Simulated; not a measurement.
# Yb8As6, PBE: a self-consistent calculation at fixed positions

Program: an electronic-structure code (development build), plane waves with its own PAW datasets. The cell is a slab in vacuum. It was generated, and needn't be a real material.

## Input

Lengths are in Å, energies in eV and positions fractional. Keys for the starting density, mixing and convergence are left out.

```yaml
crystal:
  lattice:
    - [7.678915, 0.0, 0.0]
    - [-2.649706, 7.206486, 0.0]
    - [0.0, 0.0, 18.768408]
  atoms:
    - { symbol: Yb, position: [0.038459, 0.033798, 0.030642] }
    - { symbol: Yb, position: [0.265035, 0.275237, 0.190683] }
    - { symbol: Yb, position: [0.92525, 0.296805, 0.31487] }
    - { symbol: Yb, position: [0.50903, 0.007109, 0.26381] }
    - { symbol: Yb, position: [0.561788, 0.707433, 0.147106] }
    - { symbol: Yb, position: [0.768104, 0.283354, 0.10347] }
    - { symbol: Yb, position: [0.924101, 0.790164, 0.314937] }
    - { symbol: Yb, position: [0.059282, 0.696896, 0.147247] }
    - { symbol: As, position: [0.246776, 0.61787, 0.270754] }
    - { symbol: As, position: [0.787177, 0.666021, 0.018371] }
    - { symbol: As, position: [0.664132, 0.431208, 0.234381] }
    - { symbol: As, position: [0.880702, 0.022518, 0.187072] }
    - { symbol: As, position: [0.202753, 0.451306, 0.062558] }
    - { symbol: As, position: [0.380796, 0.028433, 0.107042] }
kpoints:
  mp_grid: { grid: [3, 3, 1], shift: [0.0, 0.0, 0.0] }
magnetization:
  spin_polarized: false
scf:
  occupations: { method: fermi_dirac }
  lower_state_search: "off"
hamiltonian:
  pseudopotentials: { kind: paw }
  xc: pbe
basis:
  ecutwfc: 420
```

## Result

- Free energy: -139505.4326 eV per cell, -9964.6738 eV per atom (its zero depends on the PAW datasets)
- Energy extrapolated to zero smearing: -139504.9517 eV per cell
- Valence electrons: 282
- k-points at the start of the run: 5
- Spin: not polarised

Electrons near each atom are the smooth valence density's integral over a sphere (radii in Å: Yb 1.40, As 1.40). The spheres may overlap, only waves up to 11 Å⁻¹ are summed, and the values aren't ionic charges.

| Atom | Electrons |
|---|---|
| Yb 1 | 21.99 |
| Yb 2 | 22.06 |
| Yb 3 | 22.01 |
| Yb 4 | 22.01 |
| Yb 5 | 21.98 |
| Yb 6 | 21.99 |
| Yb 7 | 21.95 |
| Yb 8 | 22.01 |
| As 9 | 14.04 |
| As 10 | 13.88 |
| As 11 | 14.09 |
| As 12 | 14.14 |
| As 13 | 13.94 |
| As 14 | 14.08 |

Long-wave Fourier components of the smooth valence density, as the integral over the cell of the density times exp(-iG·r), in electrons:

| h k l | d, Å | Re | Im |
|---|---|---|---|
| 0 0 1 | 18.768 | 104 | -206 |
| 0 0 2 | 9.384 | -66.6 | -89.7 |
| 1 0 0 | 7.207 | 39.3 | 14.5 |
| 0 1 0 | 7.207 | 5.42 | 0.58 |
| 1 0 1 | 6.728 | 19.6 | -19.0 |
| 1 0 -1 | 6.728 | 1.82 | 12.7 |
| 0 1 1 | 6.728 | 1.95 | -1.88 |
| 0 1 -1 | 6.728 | 4.88 | 0.83 |
| 1 -1 0 | 6.297 | 1.04 | -0.53 |
| 0 0 3 | 6.256 | -2.90 | -0.89 |
| 1 -1 1 | 5.970 | 25.0 | 10.1 |
| 1 -1 -1 | 5.970 | 17.6 | -20.2 |
| 1 0 2 | 5.716 | 6.32 | 13.8 |
| 1 0 -2 | 5.716 | 31.6 | -16.5 |

This state isn't known to be the ground state.
